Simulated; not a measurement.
# Li2GeTeO6Zn4Tm2, a composed functional: a self-consistent calculation at fixed positions

Program: an electronic-structure code (development build), plane waves with its own PAW datasets. The cell is a stack of two films. It was generated, and needn't be a real material.

## Input

Lengths are in Å, energies in eV and positions fractional. Keys for the starting density, mixing and convergence are left out.

```yaml
crystal:
  lattice:
    - [4.803808, -0.044561, -0.063708]
    - [2.449821, -5.195165, -0.010549]
    - [-0.127065, -0.039515, 9.241918]
  atoms:
    - { symbol: Li, position: [0.660246, 0.016586, 0.21529] }
    - { symbol: Li, position: [0.285925, 0.761387, 0.077283] }
    - { symbol: Ge, position: [0.934615, 0.447116, 0.304417] }
    - { symbol: Te, position: [0.3673, 0.576696, 0.451424] }
    - { symbol: O, position: [0.79974, 0.082935, 0.009743] }
    - { symbol: O, position: [0.194783, 0.178948, 0.179948] }
    - { symbol: O, position: [0.699364, 0.274427, 0.357242] }
    - { symbol: O, position: [0.724388, 0.593367, 0.113412] }
    - { symbol: O, position: [0.588285, 0.768497, 0.399492] }
    - { symbol: O, position: [0.12074, 0.690518, 0.277712] }
    - { symbol: Zn, position: [0.235388, 0.886821, 0.57246] }
    - { symbol: Zn, position: [0.414582, 0.514571, 0.790703] }
    - { symbol: Zn, position: [0.826433, 0.696117, 0.882691] }
    - { symbol: Zn, position: [0.629932, 0.075151, 0.658822] }
    - { symbol: Tm, position: [0.089123, 0.140347, 0.88247] }
    - { symbol: Tm, position: [0.947524, 0.457198, 0.560206] }
kpoints:
  mp_grid: { grid: [4, 4, 2], shift: [0.5, 0.5, 0.5] }
magnetization:
  spin_polarized: false
scf:
  occupations: { method: fermi_dirac }
  lower_state_search: "off"
hamiltonian:
  pseudopotentials: { kind: paw }
  xc: { exchange: { pbe: 0.62, rpw86: 0.38 }, correlation: pbesol }
basis:
  ecutwfc: 420
```

## Result

- Free energy: -54395.5342 eV per cell, -3399.7209 eV per atom (its zero depends on the PAW datasets)
- Energy extrapolated to zero smearing: -54395.1497 eV per cell
- Valence electrons: 166
- k-points at the start of the run: 16
- Spin: not polarised

Electrons near each atom are the smooth valence density's integral over a sphere (radii in Å: Li 1.40, Ge 1.40, Te 1.40, O 0.95, Zn 1.40, Tm 1.40). The spheres may overlap, only waves up to 11 Å⁻¹ are summed, and the values aren't ionic charges.

| Atom | Electrons |
|---|---|
| Li 1 | 3.03 |
| Li 2 | 3.04 |
| Ge 3 | 14.01 |
| Te 4 | 15.42 |
| O 5 | 5.56 |
| O 6 | 5.55 |
| O 7 | 5.72 |
| O 8 | 5.55 |
| O 9 | 5.75 |
| O 10 | 5.75 |
| Zn 11 | 12.12 |
| Zn 12 | 11.21 |
| Zn 13 | 11.08 |
| Zn 14 | 11.20 |
| Tm 15 | 21.11 |
| Tm 16 | 21.38 |

Long-wave Fourier components of the smooth valence density, as its integral over the cell times exp(-iG·r), in electrons:

| h k l | d, Å | Re | Im |
|---|---|---|---|
| 0 0 1 | 9.239 | -21.3 | 11.8 |
| 0 1 0 | 5.172 | -22.9 | -3.07 |
| 0 0 2 | 4.620 | 8.13 | 16.7 |
| 0 1 1 | 4.530 | 32.0 | 5.26 |
| 0 1 -1 | 4.496 | 20.6 | -22.7 |
| 1 1 0 | 4.387 | -3.67 | -26.3 |
| 1 0 0 | 4.325 | 24.7 | 2.05 |
| 1 1 -1 | 3.996 | 1.30 | -5.69 |
| 1 0 -1 | 3.960 | 2.89 | 5.00 |
| 1 1 1 | 3.931 | -1.19 | 1.80 |
| 1 0 1 | 3.875 | 13.0 | 4.26 |
| 0 1 2 | 3.461 | 0.23 | -1.62 |
| 0 1 -2 | 3.430 | -0.66 | 17.1 |
| 1 1 -2 | 3.215 | -2.63 | -22.6 |

This state isn't known to be the ground state.
